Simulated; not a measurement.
# Ge, a composed functional: a self-consistent calculation at fixed positions

Program: an electronic-structure code (development build), plane waves with its own PAW datasets. The system is an isolated atom, molecule or cluster in a periodic box.

## Input

Lengths are in Å, energies in eV and positions fractional. Keys for the starting density, mixing and convergence are left out.

```yaml
crystal:
  lattice:
    - [9.884858, 0.0, 0.0]
    - [0.0, 10.430948, 0.0]
    - [0.0, 0.0, 8.582625]
  atoms:
    - { symbol: Ge, position: [0.775127, 0.764639, 0.643737] }
kpoints:
  mp_grid: { grid: [1, 1, 1], shift: [0.0, 0.0, 0.0] }
magnetization:
  spin_polarized: false
scf:
  occupations: { method: fermi_dirac }
  lower_state_search: "off"
hamiltonian:
  pseudopotentials: { kind: paw }
  xc:
    exchange: { pbe: { weight: 1.0, kappa: 0.857, mu: 0.2421 } }
    correlation: lda
basis:
  ecutwfc: 420
```

## Result

- Free energy: -4339.0444 eV per cell, -4339.0444 eV per atom (its zero depends on the PAW datasets)
- Energy extrapolated to zero smearing: -4338.8535 eV per cell
- Valence electrons: 14
- k-points at the start of the run: 1
- Spin: not polarised

Electrons near each atom are the smooth valence density's integral over a sphere (radii in Å: Ge 1.40). The spheres may overlap, only waves up to 11 Å⁻¹ are summed, and the values aren't ionic charges.

| Atom | Electrons |
|---|---|
| Ge 1 | 12.32 |

Long-wave Fourier components of the smooth valence density, as its integral over the cell times exp(-iG·r), in electrons:

| h k l | d, Å | Re | Im |
|---|---|---|---|
| 0 1 0 | 10.431 | 1.23 | 13.3 |
| 1 0 0 | 9.885 | 2.10 | 13.2 |
| 0 0 1 | 8.583 | -8.14 | 10.3 |
| 1 1 0 | 7.175 | -12.4 | 3.17 |
| 1 -1 0 | 7.175 | 12.8 | -0.84 |
| 0 1 1 | 6.628 | -10.6 | -6.88 |
| 0 1 -1 | 6.628 | 9.16 | -8.70 |
| 1 0 1 | 6.481 | -11.0 | -6.14 |
| 1 0 -1 | 6.481 | 8.53 | -9.25 |
| 1 1 1 | 5.505 | 4.92 | -11.1 |
| 1 1 -1 | 5.505 | 9.64 | 7.38 |
| 1 -1 1 | 5.505 | -6.87 | 10.0 |
| 1 -1 -1 | 5.505 | -8.12 | -9.01 |
| 0 2 0 | 5.215 | -11.8 | 2.19 |

This state isn't known to be the ground state.
